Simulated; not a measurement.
# Si2Lu2Rh2, r2SCAN: a self-consistent calculation at fixed positions

Program: an electronic-structure code (development build), plane waves with its own PAW datasets. The cell is a known structure type with other elements put in, then strained and with its atoms displaced. It was generated, and needn't be a real material.

## Input

Lengths are in Å, energies in eV and positions fractional. Keys for the starting density, mixing and convergence are left out.

```yaml
crystal:
  lattice:
    - [4.248906, -0.013046, 0.008806]
    - [-2.135751, 3.434229, 0.014253]
    - [0.01431, 0.035008, 6.587714]
  atoms:
    - { symbol: Si, position: [0.322074, 0.708796, 0.29055] }
    - { symbol: Si, position: [0.698705, 0.291104, 0.783231] }
    - { symbol: Lu, position: [0.984406, 0.002989, 0.979067] }
    - { symbol: Lu, position: [0.958995, 0.010521, 0.524979] }
    - { symbol: Rh, position: [0.325756, 0.685195, 0.679575] }
    - { symbol: Rh, position: [0.620567, 0.279986, 0.202166] }
kpoints:
  mp_grid: { grid: [5, 5, 3], shift: [0.5, 0.0, 0.0] }
magnetization:
  spin_polarized: false
scf:
  occupations: { method: fermi_dirac }
  lower_state_search: "off"
hamiltonian:
  pseudopotentials: { kind: paw }
  xc: r2scan
basis:
  ecutwfc: 500
```

## Result

- Free energy: -43598.9776 eV per cell, -7266.4963 eV per atom (its zero depends on the PAW datasets)
- Energy extrapolated to zero smearing: -43598.9089 eV per cell
- Valence electrons: 92
- k-points at the start of the run: 38
- Spin: not polarised

Electrons near each atom are the smooth valence density's integral over a sphere (radii in Å: Si 1.40, Lu 1.40, Rh 1.40). The spheres may overlap, only waves up to 11 Å⁻¹ are summed, and the values aren't ionic charges.

| Atom | Electrons |
|---|---|
| Si 1 | 4.15 |
| Si 2 | 4.11 |
| Lu 3 | 23.19 |
| Lu 4 | 23.39 |
| Rh 5 | 16.94 |
| Rh 6 | 16.74 |

Long-wave Fourier components of the smooth valence density, as its integral over the cell times exp(-iG·r), in electrons:

| h k l | d, Å | Re | Im |
|---|---|---|---|
| 0 0 1 | 6.587 | -2.10 | 5.82 |
| 1 -1 0 | 3.622 | 19.6 | 7.62 |
| 1 0 0 | 3.601 | 21.4 | 4.33 |
| 0 1 0 | 3.428 | 29.4 | -2.40 |
| 0 0 2 | 3.294 | 15.4 | -15.2 |
| 1 -1 -1 | 3.176 | 18.7 | -14.6 |
| 1 0 1 | 3.172 | 13.5 | 12.7 |
| 1 -1 1 | 3.171 | -14.5 | -6.24 |
| 1 0 -1 | 3.147 | -12.7 | -3.96 |
| 0 1 1 | 3.054 | -15.6 | -4.22 |
| 0 1 -1 | 3.027 | 18.2 | -10.1 |
| 1 0 2 | 2.442 | 34.4 | 10.9 |
| 1 -1 -2 | 2.439 | 33.9 | 1.79 |
| 1 -1 2 | 2.434 | 37.9 | 14.0 |

This state isn't known to be the ground state.
